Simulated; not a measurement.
# B2Os3Lu, a composed functional: a self-consistent calculation at fixed positions

Program: an electronic-structure code (development build), plane waves with its own PAW datasets. The cell is a slab in vacuum. It was generated, and needn't be a real material.

## Input

Lengths are in Å, energies in eV and positions fractional. Keys for the starting density, mixing and convergence are left out.

```yaml
crystal:
  lattice:
    - [5.3713, 0.0, 0.0]
    - [2.691202, 4.662038, 0.0]
    - [0.0, 0.0, 18.80801196]
  atoms:
    - { symbol: B, position: [0.666989, 0.659573, 0.45991211] }
    - { symbol: B, position: [0.34962, 0.336669, 0.45193506] }
    - { symbol: Os, position: [0.48705, 0.989475, 0.54806494] }
    - { symbol: Os, position: [0.018984, 0.510112, 0.53787674] }
    - { symbol: Os, position: [0.50536, 0.528434, 0.53782183] }
    - { symbol: Lu, position: [0.015168, 0.987217, 0.4559763] }
kpoints:
  mp_grid: { grid: [4, 4, 1], shift: [0.5, 0.0, 0.0] }
magnetization:
  spin_polarized: false
scf:
  occupations: { method: fermi_dirac }
  lower_state_search: "off"
hamiltonian:
  pseudopotentials: { kind: paw }
  xc: { exchange: r2scan, correlation: pbe }
efield:
  axis: 3
  dipole_correction: true
basis:
  ecutwfc: 500
```

## Result

- Free energy: -49232.1798 eV per cell, -8205.3633 eV per atom (its zero depends on the PAW datasets)
- Energy extrapolated to zero smearing: -49232.0646 eV per cell
- Valence electrons: 79
- k-points at the start of the run: 8
- Spin: not polarised

Electrons near each atom are the smooth valence density's integral over a sphere (radii in Å: B 1.15, Os 1.40, Lu 1.40). The spheres may overlap, only waves up to 11 Å⁻¹ are summed, and the values aren't ionic charges.

| Atom | Electrons |
|---|---|
| B 1 | 2.84 |
| B 2 | 2.49 |
| Os 3 | 14.81 |
| Os 4 | 14.88 |
| Os 5 | 15.07 |
| Lu 6 | 22.66 |

Long-wave Fourier components of the smooth valence density, as its integral over the cell times exp(-iG·r), in electrons:

| h k l | d, Å | Re | Im |
|---|---|---|---|
| 0 0 1 | 18.808 | -75.0 | 3.82 |
| 0 0 2 | 9.404 | 63.9 | -6.94 |
| 0 0 3 | 6.269 | -48.2 | 8.90 |
| 0 0 4 | 4.702 | 30.5 | -9.51 |
| 0 1 0 | 4.662 | 6.02 | 5.48 |
| 1 1 0 | 4.657 | 6.35 | -2.42 |
| 1 0 0 | 4.652 | 5.69 | -3.92 |
| 0 1 1 | 4.525 | -6.15 | -12.1 |
| 0 1 -1 | 4.525 | -4.92 | 1.59 |
| 1 1 1 | 4.520 | -5.57 | -6.19 |
| 1 1 -1 | 4.520 | -6.97 | 10.8 |
| 1 0 1 | 4.516 | -5.70 | -4.62 |
| 1 0 -1 | 4.516 | -5.61 | 12.1 |
| 0 1 2 | 4.177 | 5.25 | 17.7 |

This state isn't known to be the ground state.
